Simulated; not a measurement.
# Tb2Si4, a composed functional: a self-consistent calculation at fixed positions

Program: an electronic-structure code (development build), plane waves with its own PAW datasets. The cell is a known structure type with other elements put in, at an estimated volume. It was generated, and needn't be a real material.

## Input

Lengths are in Å, energies in eV and positions fractional. Keys for the starting density, mixing and convergence are left out.

```yaml
crystal:
  lattice:
    - [0.0, 4.005995, 0.0]
    - [4.005995, 0.0, 0.0]
    - [2.002998, 2.002998, -6.934425]
  atoms:
    - { symbol: Tb, position: [0.0, 0.0, 0.0] }
    - { symbol: Tb, position: [0.75, 0.25, 0.5] }
    - { symbol: Si, position: [0.417, 0.417, 0.166] }
    - { symbol: Si, position: [0.167, 0.667, 0.666] }
    - { symbol: Si, position: [0.333, 0.833, 0.334] }
    - { symbol: Si, position: [0.583, 0.583, 0.834] }
kpoints:
  mp_grid: { grid: [5, 5, 3], shift: [0.5, 0.5, 0.5] }
magnetization:
  spin_polarized: false
scf:
  occupations: { method: fermi_dirac }
hamiltonian:
  pseudopotentials: { kind: paw }
  xc: { exchange: r2scan, correlation: pbe }
basis:
  ecutwfc: 500
```

## Result

- Free energy: -22460.5466 eV per cell, -3743.4244 eV per atom (its zero depends on the PAW datasets)
- Energy extrapolated to zero smearing: -22460.4414 eV per cell
- Valence electrons: 54
- k-points at the start of the run: 38 (the crystal's symmetry wasn't imposed)
- Spin: not polarised

Electrons near each atom are the smooth valence density's integral over a sphere (radii in Å: Tb 1.40, Si 1.40). The spheres may overlap, only waves up to 11 Å⁻¹ are summed, and the values aren't ionic charges.

| Atom | Electrons |
|---|---|
| Tb 1 | 16.88 |
| Tb 2 | 16.88 |
| Si 3 | 3.74 |
| Si 4 | 3.74 |
| Si 5 | 3.74 |
| Si 6 | 3.74 |

Long-wave Fourier components of the smooth valence density, as its integral over the cell times exp(-iG·r), in electrons:

| h k l | d, Å | Re | Im |
|---|---|---|---|
| 0 1 1 | 3.849 | 10.4 | 10.4 |
| 1 0 1 | 3.849 | 10.4 | -10.4 |
| 0 1 0 | 3.849 | 10.4 | -10.4 |
| 1 0 0 | 3.849 | 10.4 | 10.4 |
| 0 0 2 | 3.467 | 22.6 | 0.00 |
| 0 1 2 | 3.027 | 11.6 | -11.6 |
| 1 0 2 | 3.027 | 11.6 | 11.6 |
| 0 1 -1 | 3.027 | 11.6 | 11.6 |
| 1 0 -1 | 3.027 | 11.6 | -11.6 |
| 1 1 2 | 2.622 | 22.0 | 0.01 |
| 1 -1 1 | 2.622 | 22.0 | 0.00 |
| 1 -1 -1 | 2.622 | 22.0 | 0.00 |
| 1 1 0 | 2.622 | 22.0 | 0.01 |
| 0 1 3 | 2.280 | 9.49 | 9.51 |

This state isn't known to be the ground state.
